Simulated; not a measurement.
# Pd4Bi8, PBE with spin-orbit coupling: a self-consistent calculation at fixed positions

Program: an electronic-structure code (development build), plane waves with its own PAW datasets. The cell is a known structure type with other elements put in, then strained and with its atoms displaced. It was generated, and needn't be a real material.

## Input

Lengths are in Å, energies in eV and positions fractional. Keys for the starting density, mixing and convergence are left out.

```yaml
crystal:
  lattice:
    - [6.890089, 0.088249, -0.109347]
    - [0.088249, 6.865375, -0.030467]
    - [-0.109347, -0.030467, 6.495519]
  atoms:
    - { symbol: Pd, position: [0.990844, 0.00255, 0.965225] }
    - { symbol: Pd, position: [0.518694, 0.004614, 0.483084] }
    - { symbol: Pd, position: [0.50313, 0.501181, 0.975722] }
    - { symbol: Pd, position: [0.965857, 0.489764, 0.479389] }
    - { symbol: Bi, position: [0.349908, 0.395358, 0.377802] }
    - { symbol: Bi, position: [0.130624, 0.578039, 0.893752] }
    - { symbol: Bi, position: [0.861057, 0.108182, 0.601788] }
    - { symbol: Bi, position: [0.600056, 0.900408, 0.127308] }
    - { symbol: Bi, position: [0.640784, 0.615137, 0.606506] }
    - { symbol: Bi, position: [0.890803, 0.344743, 0.099375] }
    - { symbol: Bi, position: [0.100608, 0.882567, 0.400089] }
    - { symbol: Bi, position: [0.366048, 0.094623, 0.896274] }
kpoints:
  mp_grid: { grid: [3, 3, 3], shift: [0.0, 0.0, 0.5] }
magnetization:
  noncollinear: true
  spin_orbit: true
scf:
  occupations: { method: fermi_dirac }
hamiltonian:
  pseudopotentials: { kind: paw_fr }
  xc: pbe
basis:
  ecutwfc: 420
```

## Result

- Free energy: -127405.1569 eV per cell, -10617.0964 eV per atom (its zero depends on the PAW datasets)
- Energy extrapolated to zero smearing: -127405.0644 eV per cell
- Valence electrons: 192
- k-points at the start of the run: 14
- Spin: spinor wavefunctions, with every site's spin moment under 0.01 μB

Electrons near each atom are the smooth valence density's integral over a sphere (radii in Å: Pd 1.40, Bi 1.40). The spheres may overlap, only waves up to 11 Å⁻¹ are summed, and the values aren't ionic charges.

| Atom | Electrons |
|---|---|
| Pd 1 | 17.39 |
| Pd 2 | 17.43 |
| Pd 3 | 17.28 |
| Pd 4 | 17.41 |
| Bi 5 | 12.89 |
| Bi 6 | 12.96 |
| Bi 7 | 13.11 |
| Bi 8 | 13.10 |
| Bi 9 | 12.98 |
| Bi 10 | 13.03 |
| Bi 11 | 12.96 |
| Bi 12 | 13.03 |

Long-wave Fourier components of the smooth valence density, as its integral over the cell times exp(-iG·r), in electrons:

| h k l | d, Å | Re | Im |
|---|---|---|---|
| 1 0 0 | 6.886 | 2.41 | 5.21 |
| 0 1 0 | 6.864 | 2.25 | -4.74 |
| 0 0 1 | 6.493 | -0.68 | 0.37 |
| 1 1 0 | 4.924 | -1.86 | -1.45 |
| 1 0 -1 | 4.803 | -0.65 | -9.82 |
| 1 -1 0 | 4.800 | -1.89 | 8.04 |
| 0 1 -1 | 4.737 | 0.88 | -3.14 |
| 0 1 1 | 4.697 | -1.16 | -4.62 |
| 1 0 1 | 4.649 | -3.20 | -6.83 |
| 1 1 -1 | 3.980 | 20.6 | -9.74 |
| 1 -1 -1 | 3.891 | 16.1 | -3.45 |
| 1 1 1 | 3.869 | 24.4 | 5.19 |
| 1 -1 1 | 3.829 | 22.7 | 12.1 |
| 2 0 0 | 3.443 | 49.3 | 3.57 |

This state isn't known to be the ground state.
